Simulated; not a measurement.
# O8Bi4Li4, PBE: a self-consistent calculation at fixed positions

Program: an electronic-structure code (development build), plane waves with its own PAW datasets. The cell is disordered. It was generated, and needn't be a real material.

## Input

Lengths are in Å, energies in eV and positions fractional. Keys for the starting density, mixing and convergence are left out.

```yaml
crystal:
  lattice:
    - [6.444587, 0.413646, -0.774018]
    - [0.124636, 5.528314, -1.705316]
    - [0.225731, 0.712763, 6.724245]
  atoms:
    - { symbol: O, position: [0.115237, 0.311079, 0.037923] }
    - { symbol: O, position: [0.487353, 0.151947, 0.399203] }
    - { symbol: O, position: [0.858703, 0.016613, 0.412357] }
    - { symbol: O, position: [0.731137, 0.658217, 0.866156] }
    - { symbol: O, position: [0.094572, 0.428865, 0.783512] }
    - { symbol: O, position: [0.829638, 0.446092, 0.049447] }
    - { symbol: O, position: [0.260509, 0.982876, 0.441123] }
    - { symbol: O, position: [0.766642, 0.30808, 0.771293] }
    - { symbol: Bi, position: [0.542039, 0.193657, 0.044373] }
    - { symbol: Bi, position: [0.292061, 0.540686, 0.360985] }
    - { symbol: Bi, position: [0.021702, 0.83615, 0.088847] }
    - { symbol: Bi, position: [0.862132, 0.455727, 0.470623] }
    - { symbol: Li, position: [0.055859, 0.020409, 0.720605] }
    - { symbol: Li, position: [0.620348, 0.768915, 0.225764] }
    - { symbol: Li, position: [0.637303, 0.929687, 0.642268] }
    - { symbol: Li, position: [0.368992, 0.666104, 0.798623] }
kpoints:
  mp_grid: { grid: [3, 3, 3], shift: [0.0, 0.5, 0.0] }
magnetization:
  spin_polarized: false
scf:
  occupations: { method: fermi_dirac }
  lower_state_search: "off"
hamiltonian:
  pseudopotentials: { kind: paw }
  xc: pbe
basis:
  ecutwfc: 420
```

## Result

- Free energy: -54926.0954 eV per cell, -3432.8810 eV per atom (its zero depends on the PAW datasets)
- Energy extrapolated to zero smearing: -54925.9533 eV per cell
- Valence electrons: 120
- k-points at the start of the run: 14
- Spin: not polarised

Electrons near each atom are the smooth valence density's integral over a sphere (radii in Å: O 0.95, Bi 1.40, Li 1.40). The spheres may overlap, only waves up to 11 Å⁻¹ are summed, and the values aren't ionic charges.

| Atom | Electrons |
|---|---|
| O 1 | 5.33 |
| O 2 | 5.38 |
| O 3 | 5.43 |
| O 4 | 5.39 |
| O 5 | 5.37 |
| O 6 | 5.36 |
| O 7 | 5.36 |
| O 8 | 5.38 |
| Bi 9 | 12.66 |
| Bi 10 | 12.77 |
| Bi 11 | 12.61 |
| Bi 12 | 12.61 |
| Li 13 | 2.57 |
| Li 14 | 2.69 |
| Li 15 | 2.60 |
| Li 16 | 2.52 |

Long-wave Fourier components of the smooth valence density, as the integral over the cell of the density times exp(-iG·r), in electrons:

| h k l | d, Å | Re | Im |
|---|---|---|---|
| 0 0 1 | 6.629 | 3.19 | -14.0 |
| 1 0 0 | 6.449 | 11.5 | 7.50 |
| 0 1 0 | 5.649 | -12.2 | -10.5 |
| 1 0 -1 | 4.761 | 12.1 | 1.91 |
| 0 1 -1 | 4.753 | -1.22 | 3.26 |
| 1 0 1 | 4.495 | -7.35 | 8.59 |
| 1 1 0 | 4.487 | -2.45 | 6.88 |
| 1 1 -1 | 4.086 | -18.1 | 12.9 |
| 1 -1 0 | 4.045 | -13.5 | -10.4 |
| 0 1 1 | 3.955 | 3.65 | -6.25 |
| 1 -1 1 | 3.610 | 0.83 | -12.7 |
| 1 1 1 | 3.431 | 11.5 | 2.87 |
| 0 0 2 | 3.315 | 17.6 | 12.0 |
| 1 -1 -1 | 3.315 | 10.4 | -7.87 |

This state isn't known to be the ground state.
